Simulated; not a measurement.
# S4Cu2Pr2, PBE: a self-consistent calculation at fixed positions

Program: an electronic-structure code (development build), plane waves with its own PAW datasets. The cell is a known structure type with other elements put in, then strained and with its atoms displaced. It was generated, and needn't be a real material.

## Input

Lengths are in Å, energies in eV and positions fractional. Keys for the starting density, mixing and convergence are left out.

```yaml
crystal:
  lattice:
    - [4.070704, -0.0161, -0.070839]
    - [-0.0161, 4.000764, 0.059789]
    - [-0.167226, 0.141141, 9.629258]
  atoms:
    - { symbol: S, position: [0.243129, 0.228258, 0.654238] }
    - { symbol: S, position: [0.783507, 0.773654, 0.346159] }
    - { symbol: Cu, position: [0.742837, 0.243148, 0.993088] }
    - { symbol: Cu, position: [0.266461, 0.731536, 0.99709] }
    - { symbol: Pr, position: [0.265005, 0.238454, 0.254858] }
    - { symbol: Pr, position: [0.755309, 0.699143, 0.747094] }
    - { symbol: S, position: [0.767561, 0.252888, 0.499244] }
    - { symbol: S, position: [0.244238, 0.732518, 0.501431] }
kpoints:
  mp_grid: { grid: [5, 5, 2], shift: [0.5, 0.0, 0.0] }
magnetization:
  spin_polarized: false
scf:
  occupations: { method: fermi_dirac }
  lower_state_search: "off"
hamiltonian:
  pseudopotentials: { kind: paw }
  xc: pbe
basis:
  ecutwfc: 420
```

## Result

- Free energy: -30727.0735 eV per cell, -3840.8842 eV per atom (its zero depends on the PAW datasets)
- Energy extrapolated to zero smearing: -30726.6473 eV per cell
- Valence electrons: 88
- k-points at the start of the run: 26
- Spin: not polarised

Electrons near each atom are the smooth valence density's integral over a sphere (radii in Å: S 1.32, Cu 1.40, Pr 1.40). The spheres may overlap, only waves up to 11 Å⁻¹ are summed, and the values aren't ionic charges.

| Atom | Electrons |
|---|---|
| S 1 | 5.41 |
| S 2 | 5.43 |
| Cu 3 | 18.19 |
| Cu 4 | 18.18 |
| Pr 5 | 10.40 |
| Pr 6 | 10.41 |
| S 7 | 5.34 |
| S 8 | 5.35 |

Long-wave Fourier components of the smooth valence density, as its integral over the cell times exp(-iG·r), in electrons:

| h k l | d, Å | Re | Im |
|---|---|---|---|
| 0 0 1 | 9.622 | 19.0 | 1.18 |
| 0 0 2 | 4.811 | 21.5 | 2.30 |
| 1 0 0 | 4.069 | -1.39 | 0.01 |
| 0 1 0 | 3.999 | -2.47 | -0.50 |
| 1 0 -1 | 3.795 | 5.83 | -0.18 |
| 0 1 1 | 3.732 | -9.20 | -2.84 |
| 1 0 1 | 3.702 | -12.2 | 0.56 |
| 0 1 -1 | 3.655 | 6.51 | 2.87 |
| 0 0 3 | 3.207 | 30.8 | 2.78 |
| 1 0 -2 | 3.161 | 3.57 | -0.25 |
| 0 1 2 | 3.121 | -3.90 | 0.40 |
| 1 0 2 | 3.055 | -6.75 | 0.26 |
| 0 1 -2 | 3.032 | 3.00 | 0.07 |
| 1 -1 0 | 2.862 | -17.9 | 0.39 |

This state isn't known to be the ground state.
